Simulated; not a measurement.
# CaGe3, r2SCAN0: a self-consistent calculation at fixed positions

Program: an electronic-structure code (development build), plane waves with its own PAW datasets. The cell is a known structure type with other elements put in, at an estimated volume. It was generated, and needn't be a real material.

## Input

Lengths are in Å, energies in eV and positions fractional. Keys for the starting density, mixing and convergence are left out.

```yaml
crystal:
  lattice:
    - [4.364867, 0.0, 0.0]
    - [0.0, 4.364867, 0.0]
    - [0.0, 0.0, 4.364867]
  atoms:
    - { symbol: Ca, position: [0.0, 0.0, 0.0] }
    - { symbol: Ge, position: [0.0, 0.5, 0.5] }
    - { symbol: Ge, position: [0.5, 0.0, 0.5] }
    - { symbol: Ge, position: [0.5, 0.5, 0.0] }
kpoints:
  mp_grid: { grid: [3, 3, 3], shift: [0, 0, 0] }
magnetization:
  spin_polarized: false
scf:
  occupations: { method: gaussian, width: 0.1283 }
hamiltonian:
  pseudopotentials: { kind: paw }
  xc: r2scan0
basis:
  ecutwfc: 500
```

## Result

The hybrid ran on the mesh above. Its free energy and density were then corrected to a 4×4×4 mesh, by adding the change that an r2SCAN run showed between the two meshes.

- Free energy: -14727.6773 eV per cell, -3681.9193 eV per atom (its zero depends on the PAW datasets)
- Valence electrons: 52
- k-points at the start of the run: 4
- Spin: not polarised

Electrons near each atom are the smooth valence density's integral over a sphere (radii in Å: Ca 1.40, Ge 1.40). The spheres may overlap, only waves up to 11 Å⁻¹ are summed, and the values aren't ionic charges.

| Atom | Electrons |
|---|---|
| Ca 1 | 8.50 |
| Ge 2 | 12.68 |
| Ge 3 | 12.68 |
| Ge 4 | 12.68 |

Long-wave Fourier components of the smooth valence density, as the integral over the cell of the density times exp(-iG·r), in electrons:

| h k l | d, Å | Re | Im |
|---|---|---|---|
| 0 0 1 | 4.365 | -4.21 | 0.00 |
| 0 1 0 | 4.365 | -4.21 | 0.00 |
| 1 0 0 | 4.365 | -4.21 | 0.00 |
| 0 1 1 | 3.086 | -4.14 | 0.00 |
| 0 1 -1 | 3.086 | -4.14 | 0.00 |
| 1 0 1 | 3.086 | -4.14 | 0.00 |
| 1 0 -1 | 3.086 | -4.14 | 0.00 |
| 1 1 0 | 3.086 | -4.14 | 0.00 |
| 1 -1 0 | 3.086 | -4.14 | 0.00 |
| 1 1 1 | 2.520 | 30.6 | 0.00 |
| 1 1 -1 | 2.520 | 30.6 | 0.00 |
| 1 -1 1 | 2.520 | 30.6 | 0.00 |
| 1 -1 -1 | 2.520 | 30.6 | 0.00 |
| 0 0 2 | 2.182 | 27.3 | 0.00 |

This state isn't known to be the ground state.
